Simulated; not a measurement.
# SmBr3, PBE: a self-consistent calculation at fixed positions

Program: an electronic-structure code (development build), plane waves with its own PAW datasets. The cell is a known structure type with other elements put in, at an estimated volume. It was generated, and needn't be a real material.

## Input

Lengths are in Å, energies in eV and positions fractional. Keys for the starting density, mixing and convergence are left out.

```yaml
crystal:
  lattice:
    - [4.83051541, 0.0, 0.0]
    - [0.0, 4.83051541, 0.0]
    - [0.0, 0.0, 4.83051541]
  atoms:
    - { symbol: Sm, position: [0.0, 0.0, 0.0], spin: 5, spin_axis: [1.0, 0.0, 0.0] }
    - { symbol: Br, position: [0.0, 0.5, 0.5] }
    - { symbol: Br, position: [0.5, 0.0, 0.5] }
    - { symbol: Br, position: [0.5, 0.5, 0.0] }
kpoints:
  mp_grid: { grid: [4, 4, 4], shift: [0.0, 0.0, 0.0] }
magnetization:
  noncollinear: true
  spin_orbit: false
  spin_spiral: { q: [0.0, 0.0, 0.0] }
scf:
  occupations: { method: fermi_dirac }
hamiltonian:
  pseudopotentials: { kind: paw }
  xc: pbe
basis:
  ecutwfc: 420
```

## Result

- Free energy: -16599.2435 eV per cell, -4149.8109 eV per atom (its zero depends on the PAW datasets)
- Energy extrapolated to zero smearing: -16599.0806 eV per cell
- Valence electrons: 37
- k-points at the start of the run: 10
- Spin: spinor wavefunctions

Electrons near each atom are the smooth valence density's integral over a sphere (radii in Å: Sm 1.40, Br 1.40). The spheres may overlap, only waves up to 11 Å⁻¹ are summed, and the values aren't ionic charges. The spin moments are the program's own, under a smooth weight round each atom that overlaps its neighbours', so an atom can show some of a neighbour's spin and they needn't add up to the total. Each is in the spiral's frame at its atom.

| Atom | Electrons | Spin moment (x, y, z), μB |
|---|---|---|
| Sm 1 | 13.49 | 5.32, 0.00, 0.00 |
| Br 2 | 6.03 | -0.07, 0.00, 0.00 |
| Br 3 | 6.03 | -0.07, 0.00, 0.00 |
| Br 4 | 6.03 | -0.07, 0.00, 0.00 |

Long-wave Fourier components of the smooth valence density, as its integral over the cell times exp(-iG·r), in electrons:

| h k l | d, Å | Re | Im |
|---|---|---|---|
| 0 0 1 | 4.830 | 6.85 | 0.00 |
| 0 1 0 | 4.830 | 6.85 | 0.00 |
| 1 0 0 | 4.830 | 6.85 | 0.00 |
| 0 1 1 | 3.416 | 6.16 | 0.00 |
| 0 1 -1 | 3.416 | 6.16 | 0.00 |
| 1 0 1 | 3.416 | 6.16 | 0.00 |
| 1 0 -1 | 3.416 | 6.16 | 0.00 |
| 1 1 0 | 3.416 | 6.16 | 0.00 |
| 1 -1 0 | 3.416 | 6.16 | 0.00 |
| 1 1 1 | 2.789 | 15.6 | 0.00 |
| 1 1 -1 | 2.789 | 15.6 | 0.00 |
| 1 -1 1 | 2.789 | 15.6 | 0.00 |
| 1 -1 -1 | 2.789 | 15.6 | 0.00 |
| 0 0 2 | 2.415 | 11.9 | 0.00 |

This state isn't known to be the ground state. An open f shell has many self-consistent states, and a run often ends in a higher one.
